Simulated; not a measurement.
# B5Si2, r2SCAN: a self-consistent calculation at fixed positions

Program: an electronic-structure code (development build), plane waves with its own PAW datasets. The cell is a crystal's, with a point defect. It was generated, and needn't be a real material.

## Input

Lengths are in Å, energies in eV and positions fractional. Keys for the starting density, mixing and convergence are left out.

```yaml
crystal:
  lattice:
    - [4.526648, 0.000765, 0.055206]
    - [0.000765, 4.382705, -0.024767]
    - [0.055206, -0.024767, 4.3191]
  atoms:
    - { symbol: B, position: [0.169606, 0.483028, 0.502066] }
    - { symbol: B, position: [0.483616, 0.183803, 0.499231] }
    - { symbol: B, position: [0.80618, 0.522432, 0.517098] }
    - { symbol: Si, position: [0.516059, 0.755158, 0.483499] }
    - { symbol: B, position: [0.500956, 0.518675, 0.239092] }
    - { symbol: B, position: [0.481742, 0.499163, 0.822043] }
    - { symbol: Si, position: [0.979846, 0.961225, 0.98582] }
kpoints:
  mp_grid: { grid: [4, 4, 4], shift: [0.5, 0.0, 0.0] }
magnetization:
  spin_polarized: false
scf:
  occupations: { method: fermi_dirac }
  lower_state_search: "off"
hamiltonian:
  pseudopotentials: { kind: paw }
  xc: r2scan
basis:
  ecutwfc: 500
```

## Result

- Free energy: -2049.7154 eV per cell, -292.8165 eV per atom (its zero depends on the PAW datasets)
- Energy extrapolated to zero smearing: -2049.6767 eV per cell
- Valence electrons: 23
- k-points at the start of the run: 32
- Spin: not polarised

Electrons near each atom are the smooth valence density's integral over a sphere (radii in Å: B 1.15, Si 1.40). The spheres may overlap, only waves up to 11 Å⁻¹ are summed, and the values aren't ionic charges.

| Atom | Electrons |
|---|---|
| B 1 | 3.10 |
| B 2 | 3.01 |
| B 3 | 3.40 |
| Si 4 | 5.62 |
| B 5 | 3.73 |
| B 6 | 3.06 |
| Si 7 | 2.51 |

Long-wave Fourier components of the smooth valence density, as its integral over the cell times exp(-iG·r), in electrons:

| h k l | d, Å | Re | Im |
|---|---|---|---|
| 1 0 0 | 4.526 | -4.95 | 0.21 |
| 0 1 0 | 4.383 | -5.47 | 1.15 |
| 0 0 1 | 4.318 | -5.37 | -0.08 |
| 1 0 1 | 3.164 | 1.84 | 0.51 |
| 1 1 0 | 3.149 | 1.58 | 0.18 |
| 1 -1 0 | 3.147 | 2.87 | 0.01 |
| 0 1 -1 | 3.094 | 2.21 | 0.11 |
| 1 0 -1 | 3.086 | 1.65 | -0.62 |
| 0 1 1 | 3.058 | 2.74 | 0.38 |
| 1 -1 1 | 2.575 | 2.09 | 0.17 |
| 1 1 1 | 2.555 | 2.39 | -0.09 |
| 1 1 -1 | 2.533 | 2.85 | 0.33 |
| 1 -1 -1 | 2.513 | 1.52 | 0.59 |
| 2 0 0 | 2.263 | 2.06 | 0.20 |

This state isn't known to be the ground state.
